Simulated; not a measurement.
# Pb2Rh2, PBE: a self-consistent calculation at fixed positions

Program: an electronic-structure code (development build), plane waves with its own PAW datasets. The cell is a known structure type with other elements put in, at an estimated volume. It was generated, and needn't be a real material.

## Input

Lengths are in Å, energies in eV and positions fractional. Keys for the starting density, mixing and convergence are left out.

```yaml
crystal:
  lattice:
    - [4.09264386, 0.0, 0.0]
    - [0.0, 4.09264386, 0.0]
    - [0.0, 0.0, 5.17141236]
  atoms:
    - { symbol: Pb, position: [0.0, 0.5, 0.2351] }
    - { symbol: Pb, position: [0.5, 0.0, 0.7649] }
    - { symbol: Rh, position: [0.0, 0.0, 0.0], spin: 1, spin_axis: [1.0, 0.0, 0.0] }
    - { symbol: Rh, position: [0.5, 0.5, 0.0], spin: 1, spin_axis: [1.0, 0.0, 0.0] }
kpoints:
  mp_grid: { grid: [5, 5, 4], shift: [0.5, 0.5, 0.0] }
magnetization:
  noncollinear: true
  spin_orbit: false
  spin_spiral: { q: [0.0, 0.0, 0.0] }
scf:
  occupations: { method: fermi_dirac, width: 0.011 }
hamiltonian:
  pseudopotentials: { kind: paw }
  xc: pbe
basis:
  ecutwfc: 420
```

## Result

- Free energy: -36613.4020 eV per cell, -9153.3505 eV per atom (its zero depends on the PAW datasets)
- Energy extrapolated to zero smearing: -36613.4017 eV per cell
- Valence electrons: 62
- k-points at the start of the run: 18
- Spin: spinor wavefunctions, with every site's spin moment under 0.01 μB

Electrons near each atom are the smooth valence density's integral over a sphere (radii in Å: Pb 1.40, Rh 1.40). The spheres may overlap, only waves up to 11 Å⁻¹ are summed, and the values aren't ionic charges.

| Atom | Electrons |
|---|---|
| Pb 1 | 12.69 |
| Pb 2 | 12.69 |
| Rh 3 | 16.98 |
| Rh 4 | 16.98 |

Long-wave Fourier components of the smooth valence density, as its integral over the cell times exp(-iG·r), in electrons:

| h k l | d, Å | Re | Im |
|---|---|---|---|
| 0 0 1 | 5.171 | 31.0 | 0.00 |
| 0 1 1 | 3.209 | 0.00 | 15.9 |
| 0 1 -1 | 3.209 | 0.00 | -15.9 |
| 1 0 1 | 3.209 | 0.00 | -15.9 |
| 1 0 -1 | 3.209 | 0.00 | 15.9 |
| 1 1 0 | 2.894 | 6.56 | 0.00 |
| 1 -1 0 | 2.894 | 6.56 | 0.00 |
| 0 0 2 | 2.586 | 6.15 | 0.00 |
| 1 1 1 | 2.525 | 17.1 | 0.00 |
| 1 1 -1 | 2.525 | 17.1 | 0.00 |
| 1 -1 1 | 2.525 | 17.1 | 0.00 |
| 1 -1 -1 | 2.525 | 17.1 | 0.00 |
| 0 1 2 | 2.186 | 0.00 | 1.90 |
| 0 1 -2 | 2.186 | 0.00 | -1.90 |

This state isn't known to be the ground state.
